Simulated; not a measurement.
# Rh2O4, PBE +U with spin-orbit coupling: a self-consistent calculation at fixed positions

Program: an electronic-structure code (development build), plane waves with its own PAW datasets. The cell is a known structure type with other elements put in, at an estimated volume. It was generated, and needn't be a real material.

## Input

Lengths are in Å, energies in eV and positions fractional. Keys for the starting density, mixing and convergence are left out.

```yaml
crystal:
  lattice:
    - [4.54546379, 0.0, 0.0]
    - [0.0, 4.54546379, 0.0]
    - [0.0, 0.0, 2.98796824]
  atoms:
    - { symbol: Rh, position: [0.0, 0.0, 0.0] }
    - { symbol: Rh, position: [0.5, 0.5, 0.5] }
    - { symbol: O, position: [0.304, 0.304, 0.0] }
    - { symbol: O, position: [0.696, 0.696, 0.0] }
    - { symbol: O, position: [0.804, 0.196, 0.5] }
    - { symbol: O, position: [0.196, 0.804, 0.5] }
kpoints:
  mp_grid: { grid: [4, 4, 6], shift: [0.0, 0.0, 0.5] }
magnetization:
  noncollinear: true
  spin_orbit: true
scf:
  occupations: { method: fermi_dirac, width: 0.024 }
hamiltonian:
  pseudopotentials: { kind: paw_fr }
  xc: pbe
  hubbard:
    projectors: all-electron-ortho-atomic
    sites: [{ species: Rh, l: d, u_eff: 3.93 }]
basis:
  ecutwfc: 420
```

## Result

- Free energy: -15068.1786 eV per cell, -2511.3631 eV per atom (its zero depends on the PAW datasets)
- Energy extrapolated to zero smearing: -15068.1741 eV per cell
- Valence electrons: 58
- k-points at the start of the run: 18
- Spin: spinor wavefunctions, with every site's spin moment under 0.01 μB

Electrons near each atom are the smooth valence density's integral over a sphere (radii in Å: Rh 1.40, O 0.95). The spheres may overlap, only waves up to 11 Å⁻¹ are summed, and the values aren't ionic charges.

| Atom | Electrons |
|---|---|
| Rh 1 | 17.11 |
| Rh 2 | 17.11 |
| O 3 | 5.72 |
| O 4 | 5.72 |
| O 5 | 5.72 |
| O 6 | 5.72 |

Eigenvalues of the Hubbard occupation matrices (spin and orbital together):

- Rh 1 4d: 0.44 0.44 0.46 0.46 0.86 0.86 0.93 0.93 0.98 0.98
- Rh 2 4d: 0.44 0.44 0.46 0.46 0.86 0.86 0.93 0.93 0.98 0.98

Long-wave Fourier components of the smooth valence density, as its integral over the cell times exp(-iG·r), in electrons:

| h k l | d, Å | Re | Im |
|---|---|---|---|
| 1 1 0 | 3.214 | 24.1 | 0.00 |
| 1 -1 0 | 3.214 | 24.1 | 0.00 |
| 0 1 1 | 2.497 | 12.6 | 0.00 |
| 0 1 -1 | 2.497 | 12.6 | 0.00 |
| 1 0 1 | 2.497 | 12.6 | 0.00 |
| 1 0 -1 | 2.497 | 12.6 | 0.00 |
| 0 2 0 | 2.273 | 5.13 | 0.00 |
| 2 0 0 | 2.273 | 5.13 | 0.00 |
| 1 1 1 | 2.188 | -11.9 | 0.00 |
| 1 1 -1 | 2.188 | -11.9 | 0.00 |
| 1 -1 1 | 2.188 | 11.9 | 0.00 |
| 1 -1 -1 | 2.188 | 11.9 | 0.00 |
| 1 2 0 | 2.033 | 7.27 | 0.00 |
| 1 -2 0 | 2.033 | -7.27 | 0.00 |

A later search on this cell and these settings reached a state 2.2 meV per atom lower, so the state above isn't the ground state.
